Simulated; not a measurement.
# SbBa2O6Nd, PBE: a self-consistent calculation at fixed positions

Program: an electronic-structure code (development build), plane waves with its own PAW datasets. The cell is strained, with displaced atoms. It was generated, and needn't be a real material.

## Input

Lengths are in Å, energies in eV and positions fractional. Keys for the starting density, mixing and convergence are left out.

```yaml
crystal:
  lattice:
    - [-0.118121, 4.090664, 4.329788]
    - [3.980768, 0.089928, 4.121738]
    - [4.225872, 4.127718, -0.155176]
  atoms:
    - { symbol: Sb, position: [0.000125, 0.005542, 0.99794] }
    - { symbol: Ba, position: [0.253256, 0.244739, 0.259509] }
    - { symbol: Ba, position: [0.746722, 0.743696, 0.755592] }
    - { symbol: O, position: [0.767228, 0.23007, 0.232289] }
    - { symbol: O, position: [0.236535, 0.756426, 0.23233] }
    - { symbol: O, position: [0.228876, 0.788461, 0.749353] }
    - { symbol: O, position: [0.761302, 0.23611, 0.759815] }
    - { symbol: O, position: [0.244753, 0.237573, 0.756677] }
    - { symbol: O, position: [0.761466, 0.779767, 0.232302] }
    - { symbol: Nd, position: [0.495112, 0.496992, 0.504239] }
kpoints:
  mp_grid: { grid: [4, 4, 4], shift: [0.5, 0.0, 0.5] }
magnetization:
  spin_polarized: false
scf:
  occupations: { method: fermi_dirac }
  lower_state_search: "off"
hamiltonian:
  pseudopotentials: { kind: paw }
  xc: pbe
basis:
  ecutwfc: 420
```

## Result

- Free energy: -29127.1011 eV per cell, -2912.7101 eV per atom (its zero depends on the PAW datasets)
- Energy extrapolated to zero smearing: -29126.8017 eV per cell
- Valence electrons: 85
- k-points at the start of the run: 32
- Spin: not polarised

Electrons near each atom are the smooth valence density's integral over a sphere (radii in Å: Sb 1.40, Ba 1.40, O 0.95, Nd 1.40). The spheres may overlap, only waves up to 11 Å⁻¹ are summed, and the values aren't ionic charges.

| Atom | Electrons |
|---|---|
| Sb 1 | 14.27 |
| Ba 2 | 7.39 |
| Ba 3 | 7.39 |
| O 4 | 5.77 |
| O 5 | 5.80 |
| O 6 | 5.76 |
| O 7 | 5.79 |
| O 8 | 5.73 |
| O 9 | 5.72 |
| Nd 10 | 12.01 |

Long-wave Fourier components of the smooth valence density, as its integral over the cell times exp(-iG·r), in electrons:

| h k l | d, Å | Re | Im |
|---|---|---|---|
| 0 0 1 | 4.981 | 3.74 | 0.50 |
| 1 0 0 | 4.918 | 4.02 | -0.29 |
| 1 1 1 | 4.751 | 5.54 | -0.44 |
| 0 1 0 | 4.612 | 5.63 | -0.74 |
| 1 1 0 | 4.291 | 19.8 | 0.27 |
| 0 1 1 | 4.149 | 19.8 | 0.12 |
| 1 0 1 | 4.062 | 19.6 | 1.24 |
| 1 0 -1 | 3.120 | 14.1 | 1.39 |
| 2 1 1 | 2.972 | 13.1 | 0.27 |
| 1 1 2 | 2.950 | 13.0 | -1.87 |
| 0 1 -1 | 2.929 | 12.7 | 0.20 |
| 1 2 1 | 2.862 | 12.7 | 1.83 |
| 1 -1 0 | 2.858 | 12.5 | -0.01 |
| 2 1 0 | 2.632 | 1.87 | -0.54 |

This state isn't known to be the ground state.
